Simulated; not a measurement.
# O6Cd2Si2, a composed functional: a self-consistent calculation at fixed positions

Program: an electronic-structure code (development build), plane waves with its own PAW datasets. The cell is a known structure type with other elements put in, then strained and with its atoms displaced. It was generated, and needn't be a real material.

## Input

Lengths are in Å, energies in eV and positions fractional. Keys for the starting density, mixing and convergence are left out.

```yaml
crystal:
  lattice:
    - [2.420631, 4.340395, -0.039604]
    - [-2.472143, 4.370135, 0.015069]
    - [-0.0362, -2.917335, 5.043672]
  atoms:
    - { symbol: O, position: [0.580712, 0.965928, 0.709003] }
    - { symbol: O, position: [0.196342, 0.563347, 0.72472] }
    - { symbol: O, position: [0.946304, 0.21949, 0.719141] }
    - { symbol: O, position: [0.393263, 0.057934, 0.295793] }
    - { symbol: O, position: [0.806407, 0.427883, 0.279653] }
    - { symbol: O, position: [0.02818, 0.799212, 0.280618] }
    - { symbol: Cd, position: [0.370075, 0.393242, 0.093059] }
    - { symbol: Cd, position: [0.633072, 0.633045, 0.910816] }
    - { symbol: Si, position: [0.170287, 0.136814, 0.460879] }
    - { symbol: Si, position: [0.856985, 0.843367, 0.52349] }
kpoints:
  mp_grid: { grid: [5, 4, 4], shift: [0.5, 0.5, 0.0] }
magnetization:
  spin_polarized: false
scf:
  occupations: { method: fermi_dirac }
  lower_state_search: "off"
hamiltonian:
  pseudopotentials: { kind: paw }
  xc: { exchange: { slater: 0.28, rpbe: 0.72 }, correlation: lyp }
basis:
  ecutwfc: 420
```

## Result

- Free energy: -21047.3570 eV per cell, -2104.7357 eV per atom (its zero depends on the PAW datasets)
- Energy extrapolated to zero smearing: -21047.3570 eV per cell
- Valence electrons: 84
- k-points at the start of the run: 40
- Spin: not polarised

Electrons near each atom are the smooth valence density's integral over a sphere (radii in Å: O 0.95, Cd 1.40, Si 1.40). The spheres may overlap, only waves up to 11 Å⁻¹ are summed, and the values aren't ionic charges.

| Atom | Electrons |
|---|---|
| O 1 | 5.78 |
| O 2 | 5.78 |
| O 3 | 5.74 |
| O 4 | 5.89 |
| O 5 | 5.80 |
| O 6 | 5.81 |
| Cd 7 | 18.95 |
| Cd 8 | 18.94 |
| Si 9 | 5.64 |
| Si 10 | 4.84 |

Long-wave Fourier components of the smooth valence density, as its integral over the cell times exp(-iG·r), in electrons:

| h k l | d, Å | Re | Im |
|---|---|---|---|
| 0 0 1 | 5.035 | 17.1 | -0.44 |
| 1 1 -1 | 4.191 | -9.66 | 1.50 |
| 0 1 0 | 4.142 | -17.8 | 0.82 |
| 1 0 0 | 4.062 | -14.5 | 0.11 |
| 1 1 0 | 3.763 | -5.22 | 0.05 |
| 1 0 -1 | 3.734 | -7.90 | 0.86 |
| 0 1 -1 | 3.703 | -12.7 | 1.33 |
| 1 1 -2 | 2.861 | -23.6 | 1.78 |
| 0 1 1 | 2.857 | -25.6 | 2.24 |
| 1 0 1 | 2.791 | -24.7 | -0.04 |
| 0 0 2 | 2.517 | -10.8 | 0.26 |
| 1 2 -1 | 2.510 | 15.4 | -4.10 |
| 1 0 -2 | 2.486 | 4.76 | -0.11 |
| 2 1 -1 | 2.483 | 10.8 | -3.64 |

This state isn't known to be the ground state.
